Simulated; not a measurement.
# Pd2Lu2, r2SCAN with spin-orbit coupling: a self-consistent calculation at fixed positions

Program: an electronic-structure code (development build), plane waves with its own PAW datasets. The cell is strained, with displaced atoms. It was generated, and needn't be a real material.

## Input

Lengths are in Å, energies in eV and positions fractional. Keys for the starting density, mixing and convergence are left out.

```yaml
crystal:
  lattice:
    - [6.579491, -0.208465, 0.093512]
    - [-0.104232, 3.614946, 0.041785]
    - [0.046756, 0.041785, 3.489733]
  atoms:
    - { symbol: Pd, position: [0.224541, 0.53777, 0.496735], spin: 1, spin_axis: [0.0134, 0.01197, 0.99984] }
    - { symbol: Pd, position: [0.754599, 0.467577, 0.503379], spin: 1, spin_axis: [0.0134, 0.01197, 0.99984] }
    - { symbol: Lu, position: [0.010648, 0.035642, 0.996356] }
    - { symbol: Lu, position: [0.515931, 0.009662, 0.950544] }
kpoints:
  mp_grid: { grid: [3, 5, 5], shift: [0.0, 0.0, 0.5] }
magnetization:
  noncollinear: true
  spin_orbit: true
scf:
  occupations: { method: cold, width: 0.0272 }
hamiltonian:
  pseudopotentials: { kind: paw_fr }
  xc: r2scan
basis:
  ecutwfc: 500
```

## Result

- Free energy: -43398.1811 eV per cell, -10849.5453 eV per atom (its zero depends on the PAW datasets)
- Energy extrapolated to zero smearing: -43398.1811 eV per cell
- Valence electrons: 86
- k-points at the start of the run: 75
- Spin: spinor wavefunctions, with every site's spin moment under 0.01 μB

Electrons near each atom are the smooth valence density's integral over a sphere (radii in Å: Pd 1.40, Lu 1.40). The spheres may overlap, only waves up to 11 Å⁻¹ are summed, and the values aren't ionic charges.

| Atom | Electrons |
|---|---|
| Pd 1 | 17.35 |
| Pd 2 | 17.38 |
| Lu 3 | 22.91 |
| Lu 4 | 22.85 |

Long-wave Fourier components of the smooth valence density, as its integral over the cell times exp(-iG·r), in electrons:

| h k l | d, Å | Re | Im |
|---|---|---|---|
| 1 0 0 | 6.569 | 3.16 | 0.95 |
| 0 1 0 | 3.609 | 11.3 | -4.93 |
| 0 0 1 | 3.488 | 10.2 | 6.14 |
| 2 0 0 | 3.284 | 11.2 | -9.24 |
| 1 -1 0 | 3.248 | -7.88 | 2.89 |
| 1 0 1 | 3.118 | -2.37 | -4.60 |
| 1 1 0 | 3.085 | 2.57 | -2.04 |
| 1 0 -1 | 3.045 | -0.32 | 5.22 |
| 0 1 1 | 2.540 | 49.6 | 0.41 |
| 2 -1 0 | 2.506 | 48.2 | 1.91 |
| 0 1 -1 | 2.478 | 47.6 | -9.47 |
| 2 0 1 | 2.426 | 48.1 | 2.41 |
| 1 -1 -1 | 2.387 | 6.11 | 7.49 |
| 1 -1 1 | 2.367 | 6.34 | -0.83 |

This state isn't known to be the ground state.
